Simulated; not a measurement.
# Al3Ce3Rh3, a composed functional +U: a self-consistent calculation at fixed positions

Program: an electronic-structure code (development build), plane waves with its own PAW datasets. The cell is a known structure type with other elements put in, then strained and with its atoms displaced. It was generated, and needn't be a real material.

## Input

Lengths are in Å, energies in eV and positions fractional. Keys for the starting density, mixing and convergence are left out.

```yaml
crystal:
  lattice:
    - [3.66161, 6.427483, 0.051282]
    - [-3.72412, 6.463573, -0.019753]
    - [0.040767, 0.010447, 4.27354]
  atoms:
    - { symbol: Al, position: [0.24756, 0.748137, 0.997636] }
    - { symbol: Al, position: [0.789109, 0.01288, 0.024889] }
    - { symbol: Al, position: [0.988921, 0.246614, 0.969652] }
    - { symbol: Ce, position: [0.549, 0.441458, 0.505256] }
    - { symbol: Ce, position: [0.415264, 0.004993, 0.500993] }
    - { symbol: Ce, position: [0.977817, 0.615481, 0.519877] }
    - { symbol: Rh, position: [0.990601, 0.010398, 0.488033] }
    - { symbol: Rh, position: [0.333188, 0.331077, 0.002772] }
    - { symbol: Rh, position: [0.687008, 0.643001, 0.005519] }
kpoints:
  mp_grid: { grid: [3, 3, 4], shift: [0.5, 0.5, 0.0] }
magnetization:
  spin_polarized: false
scf:
  occupations: { method: fermi_dirac }
hamiltonian:
  pseudopotentials: { kind: paw }
  xc: { exchange: rpw86, correlation: none }
  hubbard: { projectors: atomic, sites: [{ species: Ce, l: f, u_eff: 4.01 }] }
basis:
  ecutwfc: 420
```

## Result

- Free energy: -40387.8042 eV per cell, -4487.5338 eV per atom (its zero depends on the PAW datasets)
- Energy extrapolated to zero smearing: -40387.5801 eV per cell
- Valence electrons: 96
- k-points at the start of the run: 19
- Spin: not polarised

Electrons near each atom are the smooth valence density's integral over a sphere (radii in Å: Al 1.40, Ce 1.40, Rh 1.40). The spheres may overlap, only waves up to 11 Å⁻¹ are summed, and the values aren't ionic charges.

| Atom | Electrons |
|---|---|
| Al 1 | 2.06 |
| Al 2 | 2.12 |
| Al 3 | 2.06 |
| Ce 4 | 9.31 |
| Ce 5 | 9.26 |
| Ce 6 | 9.31 |
| Rh 7 | 16.27 |
| Rh 8 | 16.22 |
| Rh 9 | 16.26 |

Eigenvalues of the Hubbard occupation matrices (for one spin):

- Ce 4 4f: 0.01 0.01 0.02 0.02 0.02 0.03 0.42
- Ce 5 4f: 0.01 0.01 0.01 0.02 0.02 0.02 0.44
- Ce 6 4f: 0.01 0.01 0.01 0.02 0.02 0.02 0.41

Long-wave Fourier components of the smooth valence density, as its integral over the cell times exp(-iG·r), in electrons:

| h k l | d, Å | Re | Im |
|---|---|---|---|
| 1 1 0 | 6.445 | -3.57 | 0.85 |
| 0 1 0 | 6.435 | -6.00 | 0.02 |
| 1 0 0 | 6.381 | -3.32 | 1.23 |
| 0 0 1 | 4.273 | -3.70 | -0.47 |
| 1 2 0 | 3.730 | 27.2 | -7.78 |
| 2 1 0 | 3.698 | 28.4 | 7.40 |
| 1 -1 0 | 3.692 | 31.6 | -11.7 |
| 0 1 -1 | 3.583 | -20.8 | -0.54 |
| 1 0 1 | 3.582 | -16.8 | 0.38 |
| 1 1 1 | 3.570 | -19.2 | -1.98 |
| 1 1 -1 | 3.553 | -18.7 | 0.17 |
| 0 1 1 | 3.537 | -21.0 | -3.31 |
| 1 0 -1 | 3.519 | -17.2 | 0.39 |
| 2 2 0 | 3.223 | 9.08 | 0.01 |

This state isn't known to be the ground state.
